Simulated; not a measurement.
# CaO2Cr, PBE with spin-orbit coupling: a self-consistent calculation at fixed positions

Program: an electronic-structure code (development build), plane waves with its own PAW datasets. The cell is a known structure type with other elements put in, at an estimated volume. It was generated, and needn't be a real material.

## Input

Lengths are in Å, energies in eV and positions fractional. Keys for the starting density, mixing and convergence are left out.

```yaml
crystal:
  lattice:
    - [2.828212, 0.0, 0.0]
    - [-1.414106, 2.449313, 0.0]
    - [-1.414106, 0.816438, 5.540842]
  atoms:
    - { symbol: Ca, position: [0.0, 0.0, 0.0] }
    - { symbol: O, position: [0.2241, 0.7759, 0.6723] }
    - { symbol: O, position: [0.7759, 0.2241, 0.3277] }
    - { symbol: Cr, position: [0.5, 0.5, 0.5] }
kpoints:
  mp_grid: { grid: [7, 7, 3], shift: [0.5, 0.5, 0.5] }
magnetization:
  noncollinear: true
  spin_orbit: true
scf:
  occupations: { method: fermi_dirac, width: 0.083 }
hamiltonian:
  pseudopotentials: { kind: paw_fr }
  xc: pbe
basis:
  ecutwfc: 420
```

## Result

- Free energy: -6329.8933 eV per cell, -1582.4733 eV per atom (its zero depends on the PAW datasets)
- Energy extrapolated to zero smearing: -6329.8220 eV per cell
- Valence electrons: 36
- k-points at the start of the run: 44
- Spin: spinor wavefunctions, with every site's spin moment under 0.01 μB

Electrons near each atom are the smooth valence density's integral over a sphere (radii in Å: Ca 1.40, O 0.95, Cr 1.40). The spheres may overlap, only waves up to 11 Å⁻¹ are summed, and the values aren't ionic charges.

| Atom | Electrons |
|---|---|
| Ca 1 | 8.98 |
| O 2 | 5.87 |
| O 3 | 5.87 |
| Cr 4 | 15.29 |

Long-wave Fourier components of the smooth valence density, as its integral over the cell times exp(-iG·r), in electrons:

| h k l | d, Å | Re | Im |
|---|---|---|---|
| 0 0 1 | 5.541 | -9.22 | 0.00 |
| 0 0 2 | 2.770 | 9.39 | 0.00 |
| 1 0 0 | 2.423 | -2.21 | 0.00 |
| 1 -1 -1 | 2.423 | -2.22 | 0.00 |
| 0 1 0 | 2.423 | -2.21 | 0.00 |
| 1 0 -1 | 2.349 | 5.27 | 0.00 |
| 1 -1 0 | 2.349 | 5.27 | 0.00 |
| 0 1 1 | 2.349 | 5.27 | 0.00 |
| 0 1 -1 | 2.110 | 16.1 | 0.00 |
| 1 0 1 | 2.110 | 16.1 | 0.00 |
| 1 -1 -2 | 2.110 | 16.1 | 0.00 |
| 1 -1 1 | 1.972 | 1.27 | 0.00 |
| 0 1 2 | 1.972 | 1.27 | 0.00 |
| 1 0 -2 | 1.972 | 1.27 | 0.00 |

A later search on this cell and these settings reached a state 181 meV per atom lower, so the state above isn't the ground state.
